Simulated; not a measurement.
# S2ErY, PBE: a self-consistent calculation at fixed positions

Program: an electronic-structure code (development build), plane waves with its own PAW datasets. The cell is disordered. It was generated, and needn't be a real material.

## Input

Lengths are in Å, energies in eV and positions fractional. Keys for the starting density, mixing and convergence are left out.

```yaml
crystal:
  lattice:
    - [3.912419, 0.291289, 0.32124]
    - [-1.146582, 5.088202, 1.29529]
    - [-0.308507, -0.424256, 5.016959]
  atoms:
    - { symbol: S, position: [0.068044, 0.017057, 0.755645] }
    - { symbol: S, position: [0.578559, 0.257731, 0.544218] }
    - { symbol: Er, position: [0.785954, 0.847807, 0.29583] }
    - { symbol: "Y", position: [0.233849, 0.431028, 0.035754] }
kpoints:
  mp_grid: { grid: [5, 4, 4], shift: [0.0, 0.0, 0.5] }
magnetization:
  spin_polarized: false
scf:
  occupations: { method: fermi_dirac }
  lower_state_search: "off"
hamiltonian:
  pseudopotentials: { kind: paw }
  xc: pbe
basis:
  ecutwfc: 420
```

## Result

- Free energy: -17741.2472 eV per cell, -4435.3118 eV per atom (its zero depends on the PAW datasets)
- Energy extrapolated to zero smearing: -17740.9573 eV per cell
- Valence electrons: 45
- k-points at the start of the run: 40
- Spin: not polarised

Electrons near each atom are the smooth valence density's integral over a sphere (radii in Å: S 1.32, Er 1.40, Y 1.40). The spheres may overlap, only waves up to 11 Å⁻¹ are summed, and the values aren't ionic charges.

| Atom | Electrons |
|---|---|
| S 1 | 5.31 |
| S 2 | 5.26 |
| Er 3 | 19.99 |
| Y 4 | 8.76 |

Long-wave Fourier components of the smooth valence density, as its integral over the cell times exp(-iG·r), in electrons:

| h k l | d, Å | Re | Im |
|---|---|---|---|
| 0 1 0 | 5.250 | 7.71 | 6.76 |
| 0 0 1 | 4.965 | -1.60 | -13.7 |
| 0 1 1 | 3.974 | 5.61 | -7.21 |
| 1 0 0 | 3.904 | 4.57 | 9.97 |
| 1 -1 0 | 3.342 | 17.9 | 7.55 |
| 0 1 -1 | 3.327 | -20.1 | 1.32 |
| 1 0 1 | 3.124 | 15.6 | -12.1 |
| 1 0 -1 | 3.017 | -11.3 | -8.89 |
| 1 1 0 | 2.959 | -8.65 | 16.1 |
| 1 -1 -1 | 2.883 | -8.58 | 16.0 |
| 1 1 1 | 2.696 | 10.5 | 10.4 |
| 1 -1 1 | 2.674 | 5.86 | -6.06 |
| 0 2 0 | 2.625 | -1.57 | 15.9 |
| 0 2 1 | 2.511 | 18.1 | 4.20 |

This state isn't known to be the ground state.
